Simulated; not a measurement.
# NaBr6YCs2, BLYP: a self-consistent calculation at fixed positions

Program: an electronic-structure code (development build), plane waves with its own PAW datasets. The cell is a slab in vacuum. It was generated, and needn't be a real material.

## Input

Lengths are in Å, energies in eV and positions fractional. Keys for the starting density, mixing and convergence are left out.

```yaml
crystal:
  lattice:
    - [8.191152, 0.0, 0.0]
    - [-3.94044, -6.879422, 0.0]
    - [0.0, 0.0, 21.83218792]
  atoms:
    - { symbol: Na, position: [0.555941, 0.495153, 0.3893334] }
    - { symbol: Br, position: [0.570588, 0.967537, 0.60836964] }
    - { symbol: Br, position: [0.090221, 0.984131, 0.6106666] }
    - { symbol: Br, position: [0.871322, 0.730125, 0.46369782] }
    - { symbol: Br, position: [0.426301, 0.672237, 0.46367171] }
    - { symbol: Br, position: [0.403785, 0.144398, 0.44082449] }
    - { symbol: Br, position: [0.058879, 0.44091, 0.60734804] }
    - { symbol: "Y", position: [0.221786, 0.769359, 0.54337258] }
    - { symbol: Cs, position: [0.525214, 0.491996, 0.60092961] }
    - { symbol: Cs, position: [0.910026, 0.096769, 0.46711021] }
kpoints:
  mp_grid: { grid: [3, 3, 1], shift: [0.0, 0.5, 0.0] }
magnetization:
  spin_polarized: false
scf:
  occupations: { method: gaussian, width: 0.0403 }
  lower_state_search: "off"
hamiltonian:
  pseudopotentials: { kind: paw }
  xc: blyp
efield:
  axis: 3
  dipole_correction: true
  amplitude: 0.032
basis:
  ecutwfc: 420
```

## Result

- Free energy: -33514.7887 eV per cell, -3351.4789 eV per atom (its zero depends on the PAW datasets)
- Energy extrapolated to zero smearing: -33514.7887 eV per cell
- Valence electrons: 80
- k-points at the start of the run: 5
- Spin: not polarised

Electrons near each atom are the smooth valence density's integral over a sphere (radii in Å: Na 1.40, Br 1.40, Y 1.40, Cs 1.40). The spheres may overlap, only waves up to 11 Å⁻¹ are summed, and the values aren't ionic charges.

| Atom | Electrons |
|---|---|
| Na 1 | 8.28 |
| Br 2 | 6.07 |
| Br 3 | 6.07 |
| Br 4 | 6.18 |
| Br 5 | 6.15 |
| Br 6 | 6.07 |
| Br 7 | 6.10 |
| Y 8 | 8.72 |
| Cs 9 | 6.67 |
| Cs 10 | 6.73 |

Long-wave Fourier components of the smooth valence density, as its integral over the cell times exp(-iG·r), in electrons:

| h k l | d, Å | Re | Im |
|---|---|---|---|
| 0 0 1 | 21.832 | -68.8 | 8.15 |
| 0 0 2 | 10.916 | 40.9 | -10.3 |
| 0 0 3 | 7.277 | -9.55 | 4.92 |
| 1 0 0 | 7.108 | -8.02 | -5.99 |
| 1 -1 0 | 6.968 | 7.47 | -1.52 |
| 0 1 0 | 6.879 | -1.54 | 10.5 |
| 1 0 1 | 6.759 | 11.1 | 11.1 |
| 1 0 -1 | 6.759 | 0.79 | 0.09 |
| 1 -1 1 | 6.638 | -9.03 | -6.10 |
| 1 -1 -1 | 6.638 | -2.10 | 8.18 |
| 0 1 1 | 6.561 | -1.80 | -6.55 |
| 0 1 -1 | 6.561 | 2.45 | -14.1 |
| 1 0 2 | 5.956 | -9.17 | -13.0 |
| 1 0 -2 | 5.956 | 7.89 | 3.93 |

This state isn't known to be the ground state.
